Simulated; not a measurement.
# K2F6RhNa, a composed functional: a self-consistent calculation at fixed positions

Program: an electronic-structure code (development build), plane waves with its own PAW datasets. The cell is strained, with displaced atoms. It was generated, and needn't be a real material.

## Input

Lengths are in Å, energies in eV and positions fractional. Keys for the starting density, mixing and convergence are left out.

```yaml
crystal:
  lattice:
    - [0.054146, 4.283425, 4.098315]
    - [4.210779, 0.025682, 4.126779]
    - [4.189558, 4.290669, 0.046903]
  atoms:
    - { symbol: K, position: [0.245645, 0.241414, 0.257045] }
    - { symbol: K, position: [0.748347, 0.733215, 0.756287] }
    - { symbol: F, position: [0.741259, 0.254292, 0.252778] }
    - { symbol: F, position: [0.228194, 0.762907, 0.255813] }
    - { symbol: F, position: [0.234752, 0.747341, 0.777152] }
    - { symbol: F, position: [0.781024, 0.222776, 0.769184] }
    - { symbol: F, position: [0.242357, 0.249692, 0.757121] }
    - { symbol: F, position: [0.779909, 0.739709, 0.227715] }
    - { symbol: Rh, position: [0.973976, 0.996187, 0.01374] }
    - { symbol: Na, position: [0.473325, 0.520918, 0.510895] }
kpoints:
  mp_grid: { grid: [4, 4, 4], shift: [0.0, 0.5, 0.0] }
magnetization:
  spin_polarized: false
scf:
  occupations: { method: fermi_dirac, width: 0.0832 }
  lower_state_search: "off"
hamiltonian:
  pseudopotentials: { kind: paw }
  xc: { exchange: rpbe, correlation: pbe }
basis:
  ecutwfc: 420
```

## Result

- Free energy: -15852.3894 eV per cell, -1585.2389 eV per atom (its zero depends on the PAW datasets)
- Energy extrapolated to zero smearing: -15852.3894 eV per cell
- Valence electrons: 86
- k-points at the start of the run: 32
- Spin: not polarised

Electrons near each atom are the smooth valence density's integral over a sphere (radii in Å: K 1.40, F 0.96, Rh 1.40, Na 1.40). The spheres may overlap, only waves up to 11 Å⁻¹ are summed, and the values aren't ionic charges.

| Atom | Electrons |
|---|---|
| K 1 | 7.82 |
| K 2 | 7.82 |
| F 3 | 6.69 |
| F 4 | 6.70 |
| F 5 | 6.72 |
| F 6 | 6.76 |
| F 7 | 6.70 |
| F 8 | 6.78 |
| Rh 9 | 16.66 |
| Na 10 | 8.75 |

Long-wave Fourier components of the smooth valence density, as its integral over the cell times exp(-iG·r), in electrons:

| h k l | d, Å | Re | Im |
|---|---|---|---|
| 1 1 1 | 4.872 | 7.66 | 1.43 |
| 0 1 0 | 4.833 | 6.65 | 1.34 |
| 0 0 1 | 4.798 | 8.63 | -0.74 |
| 1 0 0 | 4.788 | 9.93 | 0.69 |
| 1 0 1 | 4.274 | 20.5 | 2.86 |
| 0 1 1 | 4.173 | 19.8 | -0.95 |
| 1 1 0 | 4.089 | 19.8 | 2.95 |
| 1 1 2 | 2.997 | 16.5 | 3.11 |
| 1 -1 0 | 2.974 | 16.1 | 1.60 |
| 2 1 1 | 2.961 | 16.1 | 6.57 |
| 0 1 -1 | 2.948 | 16.0 | 1.73 |
| 1 2 1 | 2.947 | 15.8 | 1.21 |
| 1 0 -1 | 2.894 | 15.6 | 4.64 |
| 2 1 2 | 2.574 | 0.98 | 1.67 |

This state isn't known to be the ground state.
